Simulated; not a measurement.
# Se2Rb4, a composed functional: a self-consistent calculation at fixed positions

Program: an electronic-structure code (development build), plane waves with its own PAW datasets. The cell is strained, with displaced atoms. It was generated, and needn't be a real material.

## Input

Lengths are in Å, energies in eV and positions fractional. Keys for the starting density, mixing and convergence are left out.

```yaml
crystal:
  lattice:
    - [-4.164057, 8.467946, 4.110684]
    - [3.957083, -0.027586, 3.958883]
    - [3.921865, 4.109062, 0.007631]
  atoms:
    - { symbol: Se, position: [0.983925, 0.103521, 0.988809] }
    - { symbol: Se, position: [0.512305, 0.434074, 0.998902] }
    - { symbol: Rb, position: [0.134524, 0.324547, 0.267714] }
    - { symbol: Rb, position: [0.686249, 0.868838, 0.169328] }
    - { symbol: Rb, position: [0.415519, 0.089931, 0.666364] }
    - { symbol: Rb, position: [0.889739, 0.592952, 0.794621] }
kpoints:
  mp_grid: { grid: [1, 2, 2], shift: [0, 0, 0] }
magnetization:
  spin_polarized: false
scf:
  occupations: { method: fermi_dirac }
hamiltonian:
  pseudopotentials: { kind: paw }
  xc:
    exchange: pbe
    correlation: pbe
    exx: { coeff: 0.474, omega: 0.318 }
basis:
  ecutwfc: 420
```

## Result

The hybrid ran on the mesh above. Its free energy and density were then corrected to a 2×4×4 mesh, by adding the change that a PBE run showed between the two meshes.

- Free energy: -24037.4124 eV per cell, -4006.2354 eV per atom (its zero depends on the PAW datasets)
- Valence electrons: 68
- k-points at the start of the run: 4
- Spin: not polarised

Electrons near each atom are the smooth valence density's integral over a sphere (radii in Å: Se 1.40, Rb 1.40). The spheres may overlap, only waves up to 11 Å⁻¹ are summed, and the values aren't ionic charges.

| Atom | Electrons |
|---|---|
| Se 1 | 15.11 |
| Se 2 | 14.98 |
| Rb 3 | 7.48 |
| Rb 4 | 7.50 |
| Rb 5 | 7.48 |
| Rb 6 | 7.55 |

Long-wave Fourier components of the smooth valence density, as the integral over the cell of the density times exp(-iG·r), in electrons:

| h k l | d, Å | Re | Im |
|---|---|---|---|
| 1 0 0 | 9.578 | 1.37 | 5.27 |
| 1 0 1 | 4.928 | 1.53 | 7.48 |
| 0 1 0 | 4.800 | -0.13 | -14.9 |
| 2 0 0 | 4.789 | 26.6 | 1.59 |
| 0 1 1 | 4.775 | -4.70 | -9.16 |
| 1 -1 0 | 4.670 | 22.6 | 2.93 |
| 1 1 1 | 4.629 | 25.2 | -1.06 |
| 0 0 1 | 4.621 | 28.5 | 0.81 |
| 2 0 1 | 4.176 | 3.62 | 6.88 |
| 1 1 0 | 3.992 | 1.37 | -2.42 |
| 1 -1 -1 | 3.989 | 4.02 | 12.6 |
| 2 -1 0 | 3.777 | -0.78 | 18.7 |
| 2 1 1 | 3.746 | -3.35 | -8.55 |
| 1 0 -1 | 3.670 | 2.66 | 8.07 |

This state isn't known to be the ground state.
